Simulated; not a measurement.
# I6Y2, PBE: a self-consistent calculation at fixed positions

Program: an electronic-structure code (development build), plane waves with its own PAW datasets. The cell is strained, with displaced atoms. It was generated, and needn't be a real material.

## Input

Lengths are in Å, energies in eV and positions fractional. Keys for the starting density, mixing and convergence are left out.

```yaml
crystal:
  lattice:
    - [7.441988, -0.001816, 0.042545]
    - [-3.722567, 6.423153, -0.008873]
    - [-3.681965, 2.154967, 7.021401]
  atoms:
    - { symbol: I, position: [0.104463, 0.621596, 0.258546] }
    - { symbol: I, position: [0.410942, 0.209066, 0.260487] }
    - { symbol: I, position: [0.755918, 0.919555, 0.229277] }
    - { symbol: I, position: [0.934696, 0.416418, 0.765573] }
    - { symbol: I, position: [0.560331, 0.778335, 0.743986] }
    - { symbol: I, position: [0.225911, 0.045919, 0.756344] }
    - { symbol: "Y", position: [0.193418, 0.865096, 0.493064] }
    - { symbol: "Y", position: [0.831121, 0.205954, 0.482161] }
kpoints:
  mp_grid: { grid: [3, 3, 3], shift: [0.5, 0.0, 0.0] }
magnetization:
  spin_polarized: false
scf:
  occupations: { method: gaussian, width: 0.0304 }
  lower_state_search: "off"
hamiltonian:
  pseudopotentials: { kind: paw }
  xc: pbe
basis:
  ecutwfc: 420
```

## Result

- Free energy: -52785.0871 eV per cell, -6598.1359 eV per atom (its zero depends on the PAW datasets)
- Energy extrapolated to zero smearing: -52785.0871 eV per cell
- Valence electrons: 124
- k-points at the start of the run: 14
- Spin: not polarised

Electrons near each atom are the smooth valence density's integral over a sphere (radii in Å: I 1.40, Y 1.40). The spheres may overlap, only waves up to 11 Å⁻¹ are summed, and the values aren't ionic charges.

| Atom | Electrons |
|---|---|
| I 1 | 15.18 |
| I 2 | 15.26 |
| I 3 | 15.11 |
| I 4 | 15.12 |
| I 5 | 15.17 |
| I 6 | 15.15 |
| Y 7 | 9.00 |
| Y 8 | 8.75 |

Long-wave Fourier components of the smooth valence density, as the integral over the cell of the density times exp(-iG·r), in electrons:

| h k l | d, Å | Re | Im |
|---|---|---|---|
| 0 0 1 | 7.038 | -16.6 | -1.23 |
| 1 0 0 | 6.178 | 9.08 | -5.90 |
| 1 -1 -1 | 6.147 | 15.9 | 5.18 |
| 0 1 0 | 6.138 | 18.2 | 4.29 |
| 1 -1 0 | 5.518 | -17.6 | -1.66 |
| 0 1 1 | 5.496 | -6.96 | -0.84 |
| 1 0 -1 | 5.468 | -6.24 | 1.70 |
| 1 0 1 | 4.106 | -2.41 | 4.32 |
| 0 1 -1 | 4.070 | -5.01 | 3.26 |
| 1 -1 -2 | 4.067 | -6.63 | 5.16 |
| 2 -1 -1 | 3.721 | -29.1 | -1.69 |
| 1 -2 -1 | 3.712 | -18.5 | 3.34 |
| 1 1 0 | 3.710 | -18.6 | -4.72 |
| 1 -1 1 | 3.544 | 3.06 | 1.06 |

This state isn't known to be the ground state.
